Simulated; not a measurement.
# Sr2Ni2O4, a composed functional +U: a self-consistent calculation at fixed positions

Program: an electronic-structure code (development build), plane waves with its own PAW datasets. The cell is strained, with displaced atoms. It was generated, and needn't be a real material.

## Input

Lengths are in Å, energies in eV and positions fractional. Keys for the starting density, mixing and convergence are left out.

```yaml
crystal:
  lattice:
    - [3.556937, -0.013655, -0.005384]
    - [1.809665, -8.291039, -0.031112]
    - [0.005886, -0.013601, -3.828129]
  atoms:
    - { symbol: Sr, position: [0.331655, 0.324689, 0.764366] }
    - { symbol: Sr, position: [0.694526, 0.669234, 0.279906] }
    - { symbol: Ni, position: [0.075616, 0.878105, 0.697922] }
    - { symbol: Ni, position: [0.983382, 0.122732, 0.253891] }
    - { symbol: O, position: [0.923962, 0.107708, 0.770265] }
    - { symbol: O, position: [0.032619, 0.893139, 0.21072] }
    - { symbol: O, position: [0.156377, 0.661422, 0.745716] }
    - { symbol: O, position: [0.825967, 0.35243, 0.205416] }
kpoints:
  mp_grid: { grid: [5, 2, 5], shift: [0.5, 0.5, 0.0] }
magnetization:
  spin_polarized: false
scf:
  occupations: { method: fermi_dirac }
  lower_state_search: "off"
hamiltonian:
  pseudopotentials: { kind: paw }
  xc:
    exchange: { pbe: { weight: 1.0, kappa: 0.732, mu: 0.242 } }
    correlation: pbe
  hubbard:
    projectors: all-electron-ortho-atomic
    sites: [{ species: Ni, l: d, u_eff: 1.7 }]
basis:
  ecutwfc: 420
```

## Result

- Free energy: -21084.0978 eV per cell, -2635.5122 eV per atom (its zero depends on the PAW datasets)
- Energy extrapolated to zero smearing: -21084.0719 eV per cell
- Valence electrons: 80
- k-points at the start of the run: 25
- Spin: not polarised

Electrons near each atom are the smooth valence density's integral over a sphere (radii in Å: Sr 1.40, Ni 1.38, O 0.95). The spheres may overlap, only waves up to 11 Å⁻¹ are summed, and the values aren't ionic charges.

| Atom | Electrons |
|---|---|
| Sr 1 | 8.16 |
| Sr 2 | 8.14 |
| Ni 3 | 18.44 |
| Ni 4 | 18.22 |
| O 5 | 5.70 |
| O 6 | 5.69 |
| O 7 | 5.68 |
| O 8 | 5.65 |

Eigenvalues of the Hubbard occupation matrices (for one spin):

- Ni 3 3d: 0.41 0.92 0.98 0.99 0.99
- Ni 4 3d: 0.42 0.92 0.98 0.99 0.99

Long-wave Fourier components of the smooth valence density, as its integral over the cell times exp(-iG·r), in electrons:

| h k l | d, Å | Re | Im |
|---|---|---|---|
| 0 1 0 | 8.284 | 19.0 | 0.04 |
| 0 2 0 | 4.142 | -7.67 | 0.04 |
| 0 0 1 | 3.828 | -2.58 | -0.41 |
| 0 1 1 | 3.484 | -14.6 | -5.22 |
| 1 1 0 | 3.483 | 31.6 | -3.08 |
| 1 0 0 | 3.472 | 36.4 | -3.15 |
| 0 1 -1 | 3.466 | 9.31 | -5.12 |
| 1 2 0 | 3.001 | 13.3 | -1.12 |
| 1 -1 0 | 2.980 | 17.7 | -3.54 |
| 0 2 1 | 2.821 | -16.4 | -2.15 |
| 0 2 -1 | 2.802 | 16.5 | -0.19 |
| 0 3 0 | 2.761 | -4.43 | -0.45 |
| 1 1 1 | 2.582 | -23.8 | 1.36 |
| 1 0 1 | 2.574 | 15.8 | -0.33 |

This state isn't known to be the ground state.
